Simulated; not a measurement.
# Si2V2Sm, PBE +U: a self-consistent calculation at fixed positions

Program: an electronic-structure code (development build), plane waves with its own PAW datasets. The cell is a known structure type with other elements put in, at an estimated volume. It was generated, and needn't be a real material.

## Input

Lengths are in Å, energies in eV and positions fractional. Keys for the starting density, mixing and convergence are left out.

```yaml
crystal:
  lattice:
    - [0.0, 4.08620385, 0.0]
    - [4.08620385, 0.0, 0.0]
    - [2.04310193, 2.04310193, -4.96779816]
  atoms:
    - { symbol: Si, position: [0.375, 0.375, 0.25] }
    - { symbol: Si, position: [0.625, 0.625, 0.75] }
    - { symbol: V, position: [0.75, 0.25, 0.5], spin: 2.0 }
    - { symbol: V, position: [0.25, 0.75, 0.5], spin: 2.0 }
    - { symbol: Sm, position: [0.0, 0.0, 0.0], spin: 5.0 }
kpoints:
  mp_grid: { grid: [5, 5, 4], shift: [0.0, 0.0, 0.0] }
magnetization:
  spin_polarized: true
scf:
  occupations: { method: cold, width: 0.1262 }
hamiltonian:
  pseudopotentials: { kind: paw }
  xc: pbe
  hubbard:
    projectors: all-electron-ortho-atomic
    sites: [{ species: Sm, l: f, u_eff: 2.9 }]
basis:
  ecutwfc: 420
```

## Result

- Free energy: -15341.8380 eV per cell, -3068.3676 eV per atom (its zero depends on the PAW datasets)
- Energy extrapolated to zero smearing: -15341.8378 eV per cell
- Valence electrons: 50
- k-points at the start of the run: 33
- Spin: collinear
- Total spin moment of the cell: about 5.3 μB

Electrons near each atom are the smooth valence density's integral over a sphere (radii in Å: Si 1.40, V 1.40, Sm 1.40). The spheres may overlap, only waves up to 11 Å⁻¹ are summed, and the values aren't ionic charges. The spin moments are the program's own, from other spheres that don't overlap.

| Atom | Electrons | Spin moment, μB |
|---|---|---|
| Si 1 | 3.87 | -0.01 |
| Si 2 | 3.87 | -0.01 |
| V 3 | 12.50 | -0.10 |
| V 4 | 12.50 | -0.10 |
| Sm 5 | 13.77 | 5.41 |

Eigenvalues of the Hubbard occupation matrices (spin up; spin down):

- Sm 5 4f: 0.02 0.42 0.99 0.99 0.99 0.99 0.99; 0.00 0.00 0.00 0.00 0.00 0.01 0.01

Long-wave Fourier components of the smooth valence density, as its integral over the cell times exp(-iG·r), in electrons:

| h k l | d, Å | Re | Im |
|---|---|---|---|
| 0 0 1 | 4.968 | -9.43 | 0.00 |
| 0 1 0 | 3.779 | 7.94 | 0.00 |
| 1 0 0 | 3.779 | 7.94 | 0.00 |
| 0 1 1 | 3.779 | 7.94 | 0.00 |
| 1 0 1 | 3.779 | 7.94 | 0.00 |
| 1 1 1 | 2.889 | -5.86 | 0.00 |
| 1 -1 0 | 2.889 | -5.86 | 0.00 |
| 0 1 2 | 2.573 | 8.36 | 0.00 |
| 1 0 2 | 2.573 | 8.36 | 0.00 |
| 0 1 -1 | 2.573 | 8.35 | 0.00 |
| 1 0 -1 | 2.573 | 8.35 | 0.00 |
| 1 -1 1 | 2.498 | 21.3 | 0.00 |
| 1 -1 -1 | 2.498 | 21.3 | 0.00 |
| 1 1 0 | 2.498 | 21.3 | 0.00 |

This state isn't known to be the ground state. An open f shell has many self-consistent states, and a run often ends in a higher one.
